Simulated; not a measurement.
# Cl8Zr4, PBE: a self-consistent calculation at fixed positions

Program: an electronic-structure code (development build), plane waves with its own PAW datasets. The cell is a known structure type with other elements put in, then strained and with its atoms displaced. It was generated, and needn't be a real material.

## Input

Lengths are in Å, energies in eV and positions fractional. Keys for the starting density, mixing and convergence are left out.

```yaml
crystal:
  lattice:
    - [6.012544, -0.025743, -0.027242]
    - [-3.028566, 5.178988, 0.041337]
    - [-0.044215, 0.051944, 9.755346]
  atoms:
    - { symbol: Cl, position: [0.82785, 0.666443, 0.244017] }
    - { symbol: Cl, position: [0.186442, 0.842454, 0.769358] }
    - { symbol: Cl, position: [0.304528, 0.136912, 0.242701] }
    - { symbol: Cl, position: [0.150781, 0.339466, 0.762643] }
    - { symbol: Cl, position: [0.822932, 0.169332, 0.235736] }
    - { symbol: Cl, position: [0.615896, 0.789884, 0.73516] }
    - { symbol: Cl, position: [0.027833, 0.017331, 0.025542] }
    - { symbol: Cl, position: [0.026664, 0.054065, 0.48676] }
    - { symbol: Zr, position: [0.318915, 0.656942, 0.046181] }
    - { symbol: Zr, position: [0.63688, 0.307921, 0.579856] }
    - { symbol: Zr, position: [0.316354, 0.676029, 0.433898] }
    - { symbol: Zr, position: [0.620067, 0.327389, 0.939176] }
kpoints:
  mp_grid: { grid: [4, 4, 2], shift: [0.0, 0.0, 0.5] }
magnetization:
  spin_polarized: false
scf:
  occupations: { method: fermi_dirac, width: 0.027 }
  lower_state_search: "off"
hamiltonian:
  pseudopotentials: { kind: paw }
  xc: pbe
basis:
  ecutwfc: 420
```

## Result

- Free energy: -25367.2055 eV per cell, -2113.9338 eV per atom (its zero depends on the PAW datasets)
- Energy extrapolated to zero smearing: -25367.1822 eV per cell
- Valence electrons: 104
- k-points at the start of the run: 16
- Spin: not polarised

Electrons near each atom are the smooth valence density's integral over a sphere (radii in Å: Cl 1.28, Zr 1.40). The spheres may overlap, only waves up to 11 Å⁻¹ are summed, and the values aren't ionic charges.

| Atom | Electrons |
|---|---|
| Cl 1 | 6.10 |
| Cl 2 | 6.12 |
| Cl 3 | 6.12 |
| Cl 4 | 6.12 |
| Cl 5 | 6.10 |
| Cl 6 | 6.11 |
| Cl 7 | 6.12 |
| Cl 8 | 6.09 |
| Zr 9 | 9.58 |
| Zr 10 | 9.58 |
| Zr 11 | 9.56 |
| Zr 12 | 9.60 |

Long-wave Fourier components of the smooth valence density, as its integral over the cell times exp(-iG·r), in electrons:

| h k l | d, Å | Re | Im |
|---|---|---|---|
| 0 0 1 | 9.755 | 2.83 | 0.15 |
| 1 -1 0 | 5.216 | -1.67 | -0.94 |
| 1 0 0 | 5.177 | -4.13 | -6.50 |
| 0 1 0 | 5.166 | -0.22 | -2.31 |
| 0 0 2 | 4.877 | 2.02 | -1.13 |
| 1 -1 -1 | 4.625 | 0.55 | -0.44 |
| 0 1 1 | 4.585 | 0.57 | -2.90 |
| 1 0 -1 | 4.578 | 0.36 | 4.13 |
| 1 -1 1 | 4.574 | 2.88 | -3.37 |
| 1 0 1 | 4.569 | -0.72 | -6.96 |
| 0 1 -1 | 4.545 | -3.70 | 3.48 |
| 1 -1 -2 | 3.586 | -3.51 | 1.61 |
| 0 1 2 | 3.565 | -7.22 | -2.95 |
| 1 0 -2 | 3.554 | -10.5 | -4.18 |

This state isn't known to be the ground state.
